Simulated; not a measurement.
# Pr2Ge4Cu2, PBE: a self-consistent calculation at fixed positions

Program: an electronic-structure code (development build), plane waves with its own PAW datasets. The cell is a known structure type with other elements put in, then strained and with its atoms displaced. It was generated, and needn't be a real material.

## Input

Lengths are in Å, energies in eV and positions fractional. Keys for the starting density, mixing and convergence are left out.

```yaml
crystal:
  lattice:
    - [3.838869, 0.006972, 0.000353]
    - [0.006972, 3.829253, 0.018817]
    - [0.000894, 0.047706, 9.816002]
  atoms:
    - { symbol: Pr, position: [0.282794, 0.295202, 0.230255] }
    - { symbol: Pr, position: [0.744323, 0.753199, 0.765349] }
    - { symbol: Ge, position: [0.746829, 0.264273, 0.984867] }
    - { symbol: Ge, position: [0.235324, 0.784564, 0.986108] }
    - { symbol: Ge, position: [0.756329, 0.772896, 0.33362] }
    - { symbol: Ge, position: [0.283982, 0.263547, 0.660657] }
    - { symbol: Cu, position: [0.797627, 0.228771, 0.483309] }
    - { symbol: Cu, position: [0.259324, 0.715197, 0.489252] }
kpoints:
  mp_grid: { grid: [5, 5, 2], shift: [0.0, 0.0, 0.0] }
magnetization:
  spin_polarized: false
scf:
  occupations: { method: fermi_dirac }
  lower_state_search: "off"
hamiltonian:
  pseudopotentials: { kind: paw }
  xc: pbe
basis:
  ecutwfc: 420
```

## Result

- Free energy: -44301.1304 eV per cell, -5537.6413 eV per atom (its zero depends on the PAW datasets)
- Energy extrapolated to zero smearing: -44300.8196 eV per cell
- Valence electrons: 120
- k-points at the start of the run: 26
- Spin: not polarised

Electrons near each atom are the smooth valence density's integral over a sphere (radii in Å: Pr 1.40, Ge 1.40, Cu 1.40). The spheres may overlap, only waves up to 11 Å⁻¹ are summed, and the values aren't ionic charges.

| Atom | Electrons |
|---|---|
| Pr 1 | 10.58 |
| Pr 2 | 10.61 |
| Ge 3 | 13.08 |
| Ge 4 | 13.08 |
| Ge 5 | 13.36 |
| Ge 6 | 13.21 |
| Cu 7 | 18.80 |
| Cu 8 | 18.78 |

Long-wave Fourier components of the smooth valence density, as its integral over the cell times exp(-iG·r), in electrons:

| h k l | d, Å | Re | Im |
|---|---|---|---|
| 0 0 1 | 9.816 | -21.3 | -0.94 |
| 0 0 2 | 4.908 | 27.9 | 9.31 |
| 1 0 0 | 3.839 | 0.85 | -0.21 |
| 0 1 0 | 3.829 | -1.28 | -0.19 |
| 0 1 1 | 3.579 | 6.17 | 0.34 |
| 1 0 1 | 3.575 | 2.62 | -0.67 |
| 1 0 -1 | 3.575 | -6.85 | 2.27 |
| 0 1 -1 | 3.555 | -1.93 | 0.09 |
| 0 0 3 | 3.272 | 6.53 | -1.34 |
| 0 1 2 | 3.033 | -17.2 | 1.48 |
| 1 0 2 | 3.024 | -14.4 | 1.68 |
| 1 0 -2 | 3.023 | 26.6 | -5.04 |
| 0 1 -2 | 3.005 | 19.2 | -3.58 |
| 1 1 0 | 2.716 | 19.0 | 4.66 |

This state isn't known to be the ground state.
